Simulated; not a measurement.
# AgHg2Ti, r2SCAN with spin-orbit coupling: a self-consistent calculation at fixed positions

Program: an electronic-structure code (development build), plane waves with its own PAW datasets. The cell is strained, with displaced atoms. It was generated, and needn't be a real material.

## Input

Lengths are in Å, energies in eV and positions fractional. Keys for the starting density, mixing and convergence are left out.

```yaml
crystal:
  lattice:
    - [4.179433, -0.11287, 0.093322]
    - [-0.11287, 4.28689, 0.039826]
    - [0.091298, 0.038962, 3.993089]
  atoms:
    - { symbol: Ag, position: [0.087787, 0.913278, 0.987657] }
    - { symbol: Hg, position: [0.956093, 0.550503, 0.458481] }
    - { symbol: Hg, position: [0.540371, 0.038483, 0.502819] }
    - { symbol: Ti, position: [0.521467, 0.49212, 0.05407], spin: 1, spin_axis: [0.61347, 0.00228, -0.78971] }
kpoints:
  mp_grid: { grid: [4, 4, 5], shift: [0.5, 0.0, 0.0] }
magnetization:
  noncollinear: true
  spin_orbit: true
scf:
  occupations: { method: fermi_dirac }
hamiltonian:
  pseudopotentials: { kind: paw_fr }
  xc: r2scan
basis:
  ecutwfc: 500
```

## Result

- Free energy: -37704.1609 eV per cell, -9426.0402 eV per atom (its zero depends on the PAW datasets)
- Energy extrapolated to zero smearing: -37704.1159 eV per cell
- Valence electrons: 71
- k-points at the start of the run: 80
- Spin: spinor wavefunctions
- Total spin moment of the cell: about (0.7, 0.0, -0.9) μB

Electrons near each atom are the smooth valence density's integral over a sphere (radii in Å: Ag 1.40, Hg 1.40, Ti 1.40). The spheres may overlap, only waves up to 11 Å⁻¹ are summed, and the values aren't ionic charges. The spin moments are the program's own, under a smooth weight round each atom that overlaps its neighbours', so an atom can show some of a neighbour's spin and they needn't add up to the total.

| Atom | Electrons | Spin moment (x, y, z), μB |
|---|---|---|
| Ag 1 | 18.39 | 0.02, 0.00, -0.03 |
| Hg 2 | 19.02 | 0.02, 0.00, -0.03 |
| Hg 3 | 18.88 | 0.02, 0.00, -0.02 |
| Ti 4 | 10.90 | 0.45, 0.00, -0.58 |

Long-wave Fourier components of the smooth valence density, as its integral over the cell times exp(-iG·r), in electrons:

| h k l | d, Å | Re | Im |
|---|---|---|---|
| 0 1 0 | 4.282 | 4.35 | 8.65 |
| 1 0 0 | 4.172 | 3.92 | 1.33 |
| 0 0 1 | 3.989 | -6.59 | -5.44 |
| 1 -1 0 | 3.072 | -10.2 | -19.8 |
| 1 0 1 | 2.952 | 6.06 | -12.0 |
| 0 1 1 | 2.950 | 3.68 | 11.9 |
| 1 1 0 | 2.910 | -3.50 | 5.60 |
| 0 1 -1 | 2.889 | 2.80 | -1.01 |
| 1 0 -1 | 2.819 | 2.69 | -11.4 |
| 1 -1 1 | 2.457 | 27.7 | -4.67 |
| 1 -1 -1 | 2.412 | 29.3 | -5.40 |
| 1 1 1 | 2.405 | 34.2 | -4.42 |
| 1 1 -1 | 2.301 | 32.7 | -6.54 |
| 0 2 0 | 2.141 | 23.9 | -0.46 |

This state isn't known to be the ground state.
